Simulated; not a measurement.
# O6Ba2MoCo, PBE +U: a self-consistent calculation at fixed positions

Program: an electronic-structure code (development build), plane waves with its own PAW datasets. The cell is strained, with displaced atoms. It was generated, and needn't be a real material.

## Input

Lengths are in Å, energies in eV and positions fractional. Keys for the starting density, mixing and convergence are left out.

```yaml
crystal:
  lattice:
    - [-0.025334, 4.120919, 4.076505]
    - [4.06544, 0.039094, 4.012076]
    - [4.037386, 4.028436, 0.067148]
  atoms:
    - { symbol: O, position: [0.736747, 0.269701, 0.265752] }
    - { symbol: O, position: [0.289263, 0.720166, 0.243403] }
    - { symbol: O, position: [0.263465, 0.72242, 0.755404] }
    - { symbol: O, position: [0.741705, 0.299867, 0.704346] }
    - { symbol: O, position: [0.237035, 0.248428, 0.759029] }
    - { symbol: O, position: [0.735725, 0.775216, 0.24559] }
    - { symbol: Ba, position: [0.260628, 0.248018, 0.257082] }
    - { symbol: Ba, position: [0.74761, 0.7296, 0.764298] }
    - { symbol: Mo, position: [0.508171, 0.502808, 0.501004], spin: 2.0 }
    - { symbol: Co, position: [0.994735, 0.998508, 0.998101], spin: -3.0 }
kpoints:
  mp_grid: { grid: [4, 4, 4], shift: [0.0, 0.0, 0.5] }
magnetization:
  spin_polarized: true
scf:
  occupations: { method: fermi_dirac }
hamiltonian:
  pseudopotentials: { kind: paw }
  xc: pbe
  hubbard:
    projectors: all-electron-ortho-atomic
    sites:
      - { species: Co, l: d, u_eff: 3.03 }
      - { species: Mo, l: d, u_eff: 3.1 }
    double_counting: amf
basis:
  ecutwfc: 420
```

## Result

- Free energy: -25393.8499 eV per cell, -2539.3850 eV per atom (its zero depends on the PAW datasets)
- Energy extrapolated to zero smearing: -25393.8497 eV per cell
- Valence electrons: 87
- k-points at the start of the run: 32
- Spin: collinear
- Total spin moment of the cell: about -1.0 μB

Electrons near each atom are the smooth valence density's integral over a sphere (radii in Å: O 0.95, Ba 1.40, Mo 1.40, Co 1.39). The spheres may overlap, only waves up to 11 Å⁻¹ are summed, and the values aren't ionic charges. The spin moments are the program's own, from other spheres that don't overlap.

| Atom | Electrons | Spin moment, μB |
|---|---|---|
| O 1 | 5.71 | -0.01 |
| O 2 | 5.70 | -0.03 |
| O 3 | 5.71 | -0.01 |
| O 4 | 5.79 | -0.02 |
| O 5 | 5.67 | 0.00 |
| O 6 | 5.71 | 0.00 |
| Ba 7 | 7.42 | 0.00 |
| Ba 8 | 7.42 | 0.00 |
| Mo 9 | 13.76 | -0.01 |
| Co 10 | 16.59 | -0.84 |

Long-wave Fourier components of the smooth valence density, as its integral over the cell times exp(-iG·r), in electrons:

| h k l | d, Å | Re | Im |
|---|---|---|---|
| 1 0 0 | 4.739 | 1.14 | 1.10 |
| 1 1 1 | 4.700 | 4.30 | 1.51 |
| 0 1 0 | 4.638 | 0.18 | 0.37 |
| 0 0 1 | 4.596 | 3.36 | -0.01 |
| 0 1 1 | 4.064 | 23.3 | 0.59 |
| 1 0 1 | 4.053 | 23.7 | 0.46 |
| 1 1 0 | 4.009 | 23.1 | -2.05 |
| 2 1 1 | 2.898 | 17.1 | -0.46 |
| 1 -1 0 | 2.889 | 17.8 | 1.33 |
| 1 2 1 | 2.855 | 16.8 | 0.73 |
| 1 0 -1 | 2.853 | 16.5 | -3.52 |
| 1 1 2 | 2.851 | 17.0 | -0.98 |
| 0 1 -1 | 2.805 | 17.1 | 3.82 |
| 2 0 1 | 2.473 | 7.22 | 1.44 |

This state isn't known to be the ground state.
